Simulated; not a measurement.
# Ge4Mg8, a composed functional: a self-consistent calculation at fixed positions

Program: an electronic-structure code (development build), plane waves with its own PAW datasets. The cell is disordered. It was generated, and needn't be a real material.

## Input

Lengths are in Å, energies in eV and positions fractional. Keys for the starting density, mixing and convergence are left out.

```yaml
crystal:
  lattice:
    - [5.743296, -0.035023, -1.097731]
    - [-1.627838, 7.112659, 1.183617]
    - [0.88313, 0.35778, 6.718846]
  atoms:
    - { symbol: Ge, position: [0.090992, 0.054755, 0.45419] }
    - { symbol: Ge, position: [0.497055, 0.011005, 0.338264] }
    - { symbol: Ge, position: [0.718326, 0.766374, 0.544997] }
    - { symbol: Ge, position: [0.158183, 0.420943, 0.277845] }
    - { symbol: Mg, position: [0.761457, 0.282633, 0.052434] }
    - { symbol: Mg, position: [0.470171, 0.065446, 0.736514] }
    - { symbol: Mg, position: [0.438787, 0.471784, 0.806148] }
    - { symbol: Mg, position: [0.164318, 0.690337, 0.523805] }
    - { symbol: Mg, position: [0.964995, 0.286956, 0.673592] }
    - { symbol: Mg, position: [0.623299, 0.423959, 0.394907] }
    - { symbol: Mg, position: [0.168608, 0.113243, 0.045395] }
    - { symbol: Mg, position: [0.510392, 0.739046, 0.095642] }
kpoints:
  mp_grid: { grid: [3, 3, 3], shift: [0.5, 0.0, 0.0] }
magnetization:
  spin_polarized: false
scf:
  occupations: { method: methfessel_paxton, width: 0.0141 }
  lower_state_search: "off"
hamiltonian:
  pseudopotentials: { kind: paw }
  xc: { exchange: slater, correlation: pbe }
basis:
  ecutwfc: 420
```

## Result

- Free energy: -31833.0014 eV per cell, -2652.7501 eV per atom (its zero depends on the PAW datasets)
- Energy extrapolated to zero smearing: -31833.0014 eV per cell
- Valence electrons: 136
- k-points at the start of the run: 14
- Spin: not polarised

Electrons near each atom are the smooth valence density's integral over a sphere (radii in Å: Ge 1.40, Mg 1.40). The spheres may overlap, only waves up to 11 Å⁻¹ are summed, and the values aren't ionic charges.

| Atom | Electrons |
|---|---|
| Ge 1 | 12.91 |
| Ge 2 | 12.92 |
| Ge 3 | 12.80 |
| Ge 4 | 12.81 |
| Mg 5 | 8.93 |
| Mg 6 | 8.90 |
| Mg 7 | 8.93 |
| Mg 8 | 8.91 |
| Mg 9 | 8.99 |
| Mg 10 | 8.93 |
| Mg 11 | 8.89 |
| Mg 12 | 8.80 |

Long-wave Fourier components of the smooth valence density, as its integral over the cell times exp(-iG·r), in electrons:

| h k l | d, Å | Re | Im |
|---|---|---|---|
| 0 1 0 | 7.047 | 5.16 | -14.3 |
| 0 0 1 | 6.674 | -26.7 | -12.7 |
| 1 0 0 | 5.658 | -11.4 | -7.89 |
| 0 1 1 | 5.324 | -7.87 | -14.9 |
| 1 -1 0 | 5.061 | 2.76 | 11.3 |
| 0 1 -1 | 4.477 | -4.17 | -11.9 |
| 1 0 -1 | 4.345 | -3.25 | -0.80 |
| 1 -1 -1 | 4.325 | -7.63 | 0.44 |
| 1 0 1 | 4.287 | -15.7 | -1.33 |
| 1 1 0 | 3.962 | -7.78 | -19.6 |
| 1 -1 1 | 3.793 | 0.49 | 10.4 |
| 1 1 1 | 3.545 | 4.32 | -0.62 |
| 0 2 0 | 3.523 | 4.90 | -1.23 |
| 1 -2 0 | 3.388 | 2.11 | -21.8 |

This state isn't known to be the ground state.
